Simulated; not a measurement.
# RhF6Cs2, r2SCAN: a self-consistent calculation at fixed positions

Program: an electronic-structure code (development build), plane waves with its own PAW datasets. The cell is a known structure type with other elements put in, then strained and with its atoms displaced. It was generated, and needn't be a real material.

## Input

Lengths are in Å, energies in eV and positions fractional. Keys for the starting density, mixing and convergence are left out.

```yaml
crystal:
  lattice:
    - [-0.013201, 4.349952, 4.360954]
    - [4.345248, -0.004363, 4.352117]
    - [4.346496, 4.342363, -0.005611]
  atoms:
    - { symbol: Rh, position: [0.967738, 0.991177, 0.992407] }
    - { symbol: F, position: [0.791878, 0.207136, 0.198564] }
    - { symbol: F, position: [0.181061, 0.780637, 0.248068] }
    - { symbol: F, position: [0.215184, 0.777222, 0.793756] }
    - { symbol: F, position: [0.805017, 0.224708, 0.782489] }
    - { symbol: F, position: [0.203374, 0.225462, 0.789276] }
    - { symbol: F, position: [0.770056, 0.809708, 0.233119] }
    - { symbol: Cs, position: [0.267716, 0.233022, 0.241209] }
    - { symbol: Cs, position: [0.765991, 0.753049, 0.749009] }
kpoints:
  mp_grid: { grid: [4, 4, 4], shift: [0.5, 0.5, 0.0] }
magnetization:
  spin_polarized: false
scf:
  occupations: { method: gaussian, width: 0.0561 }
  lower_state_search: "off"
hamiltonian:
  pseudopotentials: { kind: paw }
  xc: r2scan
basis:
  ecutwfc: 500
```

## Result

- Free energy: -22646.9528 eV per cell, -2516.3281 eV per atom (its zero depends on the PAW datasets)
- Energy extrapolated to zero smearing: -22646.9291 eV per cell
- Valence electrons: 77
- k-points at the start of the run: 32
- Spin: not polarised

Electrons near each atom are the smooth valence density's integral over a sphere (radii in Å: Rh 1.40, F 0.96, Cs 1.40). The spheres may overlap, only waves up to 11 Å⁻¹ are summed, and the values aren't ionic charges.

| Atom | Electrons |
|---|---|
| Rh 1 | 18.49 |
| F 2 | 6.78 |
| F 3 | 6.71 |
| F 4 | 6.80 |
| F 5 | 6.94 |
| F 6 | 6.70 |
| F 7 | 6.91 |
| Cs 8 | 6.71 |
| Cs 9 | 6.71 |

Long-wave Fourier components of the smooth valence density, as the integral over the cell of the density times exp(-iG·r), in electrons:

| h k l | d, Å | Re | Im |
|---|---|---|---|
| 1 0 0 | 5.038 | 24.2 | 2.93 |
| 0 0 1 | 5.027 | 21.6 | 0.43 |
| 0 1 0 | 5.025 | 23.0 | 0.52 |
| 1 1 1 | 5.018 | 23.6 | 3.43 |
| 1 1 0 | 4.359 | 16.1 | 4.95 |
| 0 1 1 | 4.352 | 16.7 | -3.88 |
| 1 0 1 | 4.348 | 16.6 | 4.75 |
| 1 0 -1 | 3.085 | 7.63 | 1.15 |
| 1 -1 0 | 3.080 | 8.30 | 2.90 |
| 2 1 1 | 3.080 | 8.42 | 4.95 |
| 0 1 -1 | 3.078 | 7.35 | 0.00 |
| 1 2 1 | 3.075 | 8.13 | 3.83 |
| 1 1 2 | 3.072 | 7.79 | 2.77 |
| 2 1 0 | 2.631 | 10.0 | 4.25 |

This state isn't known to be the ground state.
